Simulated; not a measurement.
# YPt2Si2, r2SCAN: a self-consistent calculation at fixed positions

Program: an electronic-structure code (development build), plane waves with its own PAW datasets. The cell is a known structure type with other elements put in, then strained and with its atoms displaced. It was generated, and needn't be a real material.

## Input

Lengths are in Å, energies in eV and positions fractional. Keys for the starting density, mixing and convergence are left out.

```yaml
crystal:
  lattice:
    - [-0.01856, 4.074359, -0.07371]
    - [4.136987, -0.01856, 0.044126]
    - [2.006321, 2.116251, -5.044621]
  atoms:
    - { symbol: "Y", position: [0.016326, 0.069265, 0.981621] }
    - { symbol: Pt, position: [0.723815, 0.228433, 0.538824] }
    - { symbol: Pt, position: [0.211847, 0.742456, 0.495683] }
    - { symbol: Si, position: [0.341056, 0.352255, 0.226232] }
    - { symbol: Si, position: [0.680067, 0.643773, 0.711691] }
kpoints:
  mp_grid: { grid: [5, 5, 4], shift: [0.0, 0.0, 0.5] }
magnetization:
  spin_polarized: false
scf:
  occupations: { method: fermi_dirac }
  lower_state_search: "off"
hamiltonian:
  pseudopotentials: { kind: paw }
  xc: r2scan
basis:
  ecutwfc: 500
```

## Result

- Free energy: -30214.7641 eV per cell, -6042.9528 eV per atom (its zero depends on the PAW datasets)
- Energy extrapolated to zero smearing: -30214.7220 eV per cell
- Valence electrons: 55
- k-points at the start of the run: 50
- Spin: not polarised

Electrons near each atom are the smooth valence density's integral over a sphere (radii in Å: Y 1.40, Pt 1.40, Si 1.40). The spheres may overlap, only waves up to 11 Å⁻¹ are summed, and the values aren't ionic charges.

| Atom | Electrons |
|---|---|
| Y 1 | 8.88 |
| Pt 2 | 17.47 |
| Pt 3 | 17.54 |
| Si 4 | 3.69 |
| Si 5 | 4.87 |

Long-wave Fourier components of the smooth valence density, as the integral over the cell of the density times exp(-iG·r), in electrons:

| h k l | d, Å | Re | Im |
|---|---|---|---|
| 0 0 1 | 5.027 | -21.5 | 4.13 |
| 0 1 0 | 3.854 | 4.95 | -2.83 |
| 1 0 1 | 3.822 | -1.01 | -0.76 |
| 0 1 1 | 3.797 | 5.93 | -2.74 |
| 1 0 0 | 3.729 | 5.75 | -0.38 |
| 1 -1 0 | 2.914 | -14.4 | -0.92 |
| 1 1 1 | 2.890 | -14.3 | -5.69 |
| 1 0 2 | 2.634 | 10.9 | 0.69 |
| 0 1 -1 | 2.631 | 1.53 | -3.26 |
| 0 1 2 | 2.578 | 0.78 | 0.01 |
| 1 -1 1 | 2.566 | 22.0 | 1.95 |
| 1 0 -1 | 2.544 | 6.77 | -0.67 |
| 1 1 2 | 2.517 | 21.6 | 0.28 |
| 0 0 2 | 2.513 | 19.8 | -3.32 |

This state isn't known to be the ground state.
